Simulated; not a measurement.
# La2GeMgO6, PBE: a self-consistent calculation at fixed positions

Program: an electronic-structure code (development build), plane waves with its own PAW datasets. The cell is strained, with displaced atoms. It was generated, and needn't be a real material.

## Input

Lengths are in Å, energies in eV and positions fractional. Keys for the starting density, mixing and convergence are left out.

```yaml
crystal:
  lattice:
    - [2.680256, 1.537359, 4.31391]
    - [-2.687835, 1.542774, 4.316672]
    - [0.0009, -3.083987, 4.316671]
  atoms:
    - { symbol: La, position: [0.761776, 0.750255, 0.744586] }
    - { symbol: Ge, position: [0.514638, 0.504126, 0.501546] }
    - { symbol: Mg, position: [0.993257, 0.007559, 0.003274] }
    - { symbol: O, position: [0.681643, 0.263143, 0.793522] }
    - { symbol: O, position: [0.78462, 0.696456, 0.252779] }
    - { symbol: O, position: [0.256909, 0.782546, 0.686411] }
    - { symbol: O, position: [0.210083, 0.309195, 0.74659] }
    - { symbol: O, position: [0.729482, 0.196787, 0.33949] }
    - { symbol: O, position: [0.328568, 0.741436, 0.205377] }
    - { symbol: La, position: [0.255913, 0.246187, 0.255906] }
kpoints:
  mp_grid: { grid: [4, 4, 4], shift: [0.5, 0.0, 0.0] }
magnetization:
  spin_polarized: false
scf:
  occupations: { method: fermi_dirac }
  lower_state_search: "off"
hamiltonian:
  pseudopotentials: { kind: paw }
  xc: pbe
basis:
  ecutwfc: 420
```

## Result

- Free energy: -22135.3547 eV per cell, -2213.5355 eV per atom (its zero depends on the PAW datasets)
- Energy extrapolated to zero smearing: -22135.3547 eV per cell
- Valence electrons: 82
- k-points at the start of the run: 32
- Spin: not polarised

Electrons near each atom are the smooth valence density's integral over a sphere (radii in Å: La 1.40, Ge 1.40, Mg 1.40, O 0.95). The spheres may overlap, only waves up to 11 Å⁻¹ are summed, and the values aren't ionic charges.

| Atom | Electrons |
|---|---|
| La 1 | 8.36 |
| Ge 2 | 15.84 |
| Mg 3 | 10.24 |
| O 4 | 5.87 |
| O 5 | 5.87 |
| O 6 | 5.86 |
| O 7 | 5.81 |
| O 8 | 5.85 |
| O 9 | 5.82 |
| La 10 | 8.30 |

Long-wave Fourier components of the smooth valence density, as its integral over the cell times exp(-iG·r), in electrons:

| h k l | d, Å | Re | Im |
|---|---|---|---|
| 0 1 0 | 4.374 | -4.47 | 0.19 |
| 1 0 0 | 4.365 | -5.94 | 1.49 |
| 0 0 1 | 4.356 | -5.69 | 0.39 |
| 1 1 1 | 4.316 | -6.51 | 1.16 |
| 1 0 1 | 3.774 | 16.4 | -0.15 |
| 0 1 1 | 3.773 | 16.5 | -1.12 |
| 1 1 0 | 3.762 | 15.9 | -0.20 |
| 1 -1 0 | 2.684 | 13.7 | 0.14 |
| 0 1 -1 | 2.676 | 12.2 | 0.94 |
| 1 0 -1 | 2.671 | 13.1 | -1.88 |
| 1 2 1 | 2.657 | 14.5 | -3.20 |
| 2 1 1 | 2.653 | 14.9 | -1.53 |
| 1 1 2 | 2.652 | 15.2 | -1.11 |
| 1 -1 1 | 2.287 | 0.16 | 0.41 |

This state isn't known to be the ground state.
